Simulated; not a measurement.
# SiC2H6, r2SCAN: a self-consistent calculation at fixed positions

Program: an electronic-structure code (development build), plane waves with its own PAW datasets. The system is an isolated atom, molecule or cluster in a periodic box.

## Input

Lengths are in Å, energies in eV and positions fractional. Keys for the starting density, mixing and convergence are left out.

```yaml
crystal:
  lattice:
    - [13.877426, 0.0, 0.0]
    - [0.0, 14.142544, 0.0]
    - [0.0, 0.0, 12.246174]
  atoms:
    - { symbol: Si, position: [0.462075555, 0.429737842, 0.555060499] }
    - { symbol: C, position: [0.483676492, 0.536317229, 0.515568828] }
    - { symbol: C, position: [0.585432089, 0.564554444, 0.490135763] }
    - { symbol: H, position: [0.539403736, 0.360056878, 0.563461571] }
    - { symbol: H, position: [0.3669355, 0.402411385, 0.584186825] }
    - { symbol: H, position: [0.4259388, 0.585898647, 0.510185415] }
    - { symbol: H, position: [0.58975661, 0.639943122, 0.473938686] }
    - { symbol: H, position: [0.608996697, 0.526865115, 0.415813175] }
    - { symbol: H, position: [0.6330645, 0.545127438, 0.556376032] }
kpoints:
  mp_grid: { grid: [1, 1, 1], shift: [0.0, 0.0, 0.0] }
magnetization:
  spin_polarized: false
scf:
  occupations: { method: fixed }
  lower_state_search: "off"
hamiltonian:
  pseudopotentials: { kind: paw }
  xc: r2scan
basis:
  ecutwfc: 500
```

## Result

- Free energy: -1236.5063 eV per cell, -137.3896 eV per atom (its zero depends on the PAW datasets)
- Valence electrons: 18
- k-points at the start of the run: 1
- Spin: not polarised

Electrons near each atom are the smooth valence density's integral over a sphere (radii in Å: Si 1.40, C 1.06, H 0.66). The spheres may overlap, only waves up to 11 Å⁻¹ are summed, and the values aren't ionic charges.

| Atom | Electrons |
|---|---|
| Si 1 | 4.43 |
| C 2 | 4.47 |
| C 3 | 4.66 |
| H 4 | 0.73 |
| H 5 | 0.76 |
| H 6 | 0.89 |
| H 7 | 0.89 |
| H 8 | 0.86 |
| H 9 | 0.89 |

Long-wave Fourier components of the smooth valence density, as its integral over the cell times exp(-iG·r), in electrons:

| h k l | d, Å | Re | Im |
|---|---|---|---|
| 0 1 0 | 14.143 | -15.6 | 1.21 |
| 1 0 0 | 13.877 | -15.6 | 1.63 |
| 0 0 1 | 12.246 | -16.6 | 2.01 |
| 1 1 0 | 9.905 | 11.8 | -2.41 |
| 1 -1 0 | 9.905 | 15.3 | -0.44 |
| 0 1 1 | 9.258 | 15.6 | -3.03 |
| 0 1 -1 | 9.258 | 13.3 | 0.24 |
| 1 0 1 | 9.182 | 15.3 | -3.40 |
| 1 0 -1 | 9.182 | 13.6 | 0.14 |
| 1 1 1 | 7.701 | -12.7 | 3.88 |
| 1 1 -1 | 7.701 | -9.29 | 1.24 |
| 1 -1 1 | 7.701 | -14.0 | 1.85 |
| 1 -1 -1 | 7.701 | -14.4 | -1.30 |
| 0 2 0 | 7.071 | 9.92 | -2.58 |

This state isn't known to be the ground state.
